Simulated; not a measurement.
# Sn2Lu2Au2BaCl2, a composed functional: a self-consistent calculation at fixed positions

Program: an electronic-structure code (development build), plane waves with its own PAW datasets. The cell is a stack of two films. It was generated, and needn't be a real material.

## Input

Lengths are in Å, energies in eV and positions fractional. Keys for the starting density, mixing and convergence are left out.

```yaml
crystal:
  lattice:
    - [5.011687, 0.01017, 0.006267]
    - [2.51465, 4.36489, -0.006268]
    - [0.015262, -0.026436, 12.239188]
  atoms:
    - { symbol: Sn, position: [0.752991, 0.836134, 0.06757] }
    - { symbol: Sn, position: [0.990153, 0.313337, 0.379135] }
    - { symbol: Lu, position: [0.434713, 0.511688, 0.20146] }
    - { symbol: Lu, position: [0.791929, 0.840695, 0.486381] }
    - { symbol: Au, position: [0.083461, 0.223358, 0.131645] }
    - { symbol: Au, position: [0.390102, 0.571753, 0.421936] }
    - { symbol: Ba, position: [0.509323, 0.90293, 0.776763] }
    - { symbol: Cl, position: [0.797716, 0.324397, 0.851882] }
    - { symbol: Cl, position: [0.204534, 0.555837, 0.655459] }
kpoints:
  mp_grid: { grid: [4, 4, 2], shift: [0.5, 0.5, 0.0] }
magnetization:
  spin_polarized: false
scf:
  occupations: { method: gaussian, width: 0.0166 }
  lower_state_search: "off"
hamiltonian:
  pseudopotentials: { kind: paw }
  xc: { exchange: { rpbe: 0.15, pbe: 0.85 }, correlation: lyp }
basis:
  ecutwfc: 420
```

## Result

- Free energy: -75880.0710 eV per cell, -8431.1190 eV per atom (its zero depends on the PAW datasets)
- Energy extrapolated to zero smearing: -75880.0707 eV per cell
- Valence electrons: 140
- k-points at the start of the run: 16
- Spin: not polarised

Electrons near each atom are the smooth valence density's integral over a sphere (radii in Å: Sn 1.40, Lu 1.40, Au 1.40, Ba 1.40, Cl 1.28). The spheres may overlap, only waves up to 11 Å⁻¹ are summed, and the values aren't ionic charges.

| Atom | Electrons |
|---|---|
| Sn 1 | 12.22 |
| Sn 2 | 12.42 |
| Lu 3 | 22.81 |
| Lu 4 | 22.94 |
| Au 5 | 17.85 |
| Au 6 | 18.02 |
| Ba 7 | 7.38 |
| Cl 8 | 6.27 |
| Cl 9 | 6.24 |

Long-wave Fourier components of the smooth valence density, as its integral over the cell times exp(-iG·r), in electrons:

| h k l | d, Å | Re | Im |
|---|---|---|---|
| 0 0 1 | 12.239 | -16.3 | -42.3 |
| 0 0 2 | 6.120 | 9.42 | -6.11 |
| 0 1 0 | 4.360 | -21.5 | 10.0 |
| 1 1 0 | 4.353 | 1.62 | 5.34 |
| 1 0 0 | 4.338 | -3.74 | 6.03 |
| 0 1 -1 | 4.113 | 14.7 | -41.4 |
| 0 1 1 | 4.101 | -2.15 | 1.72 |
| 1 1 1 | 4.101 | -5.05 | -33.3 |
| 1 1 -1 | 4.101 | 2.59 | -3.12 |
| 1 0 1 | 4.094 | -11.5 | -0.96 |
| 1 0 -1 | 4.083 | 10.9 | -6.80 |
| 0 0 3 | 4.080 | -40.7 | -35.8 |
| 0 1 -2 | 3.558 | 21.1 | 25.7 |
| 1 1 2 | 3.547 | -15.8 | 23.1 |

This state isn't known to be the ground state.
